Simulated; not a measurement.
# Bi4O6, PBE with spin-orbit coupling: a self-consistent calculation at fixed positions

Program: an electronic-structure code (development build), plane waves with its own PAW datasets. The cell matches entry 1010311 of the Crystallography Open Database, at 1.010 times its volume per atom.

## Input

Lengths are in Å, energies in eV and positions fractional. Keys for the starting density, mixing and convergence are left out.

```yaml
crystal:
  lattice:
    - [5.544206, 0.0, 0.0]
    - [0.0, 5.544206, 0.0]
    - [0.0, 0.0, 5.544206]
  atoms:
    - { symbol: Bi, position: [0.75, 0.75, 0.75] }
    - { symbol: Bi, position: [0.75, 0.25, 0.25] }
    - { symbol: Bi, position: [0.25, 0.25, 0.75] }
    - { symbol: Bi, position: [0.25, 0.75, 0.25] }
    - { symbol: O, position: [0.0, 0.5, 0.5] }
    - { symbol: O, position: [0.0, 0.5, 0.0] }
    - { symbol: O, position: [0.5, 0.0, 0.5] }
    - { symbol: O, position: [0.0, 0.0, 0.5] }
    - { symbol: O, position: [0.5, 0.0, 0.0] }
    - { symbol: O, position: [0.5, 0.5, 0.0] }
kpoints:
  mp_grid: { grid: [3, 3, 3], shift: [0.5, 0.5, 0.5] }
magnetization:
  noncollinear: true
  spin_orbit: true
scf:
  occupations: { method: fermi_dirac, width: 0.0108 }
hamiltonian:
  pseudopotentials: { kind: paw_fr }
  xc: pbe
basis:
  ecutwfc: 420
```

## Result

- Free energy: -53150.0902 eV per cell, -5315.0090 eV per atom (its zero depends on the PAW datasets)
- Energy extrapolated to zero smearing: -53150.0888 eV per cell
- Valence electrons: 96
- k-points at the start of the run: 4
- Spin: spinor wavefunctions, with every site's spin moment under 0.01 μB

Electrons near each atom are the smooth valence density's integral over a sphere (radii in Å: Bi 1.40, O 0.95). The spheres may overlap, only waves up to 11 Å⁻¹ are summed, and the values aren't ionic charges.

| Atom | Electrons |
|---|---|
| Bi 1 | 12.64 |
| Bi 2 | 12.64 |
| Bi 3 | 12.64 |
| Bi 4 | 12.64 |
| O 5 | 5.58 |
| O 6 | 5.58 |
| O 7 | 5.58 |
| O 8 | 5.58 |
| O 9 | 5.58 |
| O 10 | 5.58 |

Long-wave Fourier components of the smooth valence density, as the integral over the cell of the density times exp(-iG·r), in electrons:

| h k l | d, Å | Re | Im |
|---|---|---|---|
| 0 1 1 | 3.920 | -10.5 | 0.00 |
| 0 1 -1 | 3.920 | -10.5 | 0.00 |
| 1 0 1 | 3.920 | -10.5 | 0.00 |
| 1 0 -1 | 3.920 | -10.5 | 0.00 |
| 1 1 0 | 3.920 | -10.5 | 0.00 |
| 1 -1 0 | 3.920 | -10.5 | 0.00 |
| 1 1 1 | 3.201 | 0.00 | -33.6 |
| 1 1 -1 | 3.201 | 0.00 | 33.6 |
| 1 -1 1 | 3.201 | 0.00 | 33.6 |
| 1 -1 -1 | 3.201 | 0.00 | -33.6 |
| 0 0 2 | 2.772 | -3.29 | 0.00 |
| 0 2 0 | 2.772 | -3.29 | 0.00 |
| 2 0 0 | 2.772 | -3.29 | 0.00 |
| 1 2 1 | 2.263 | -6.97 | 0.00 |

This state isn't known to be the ground state.
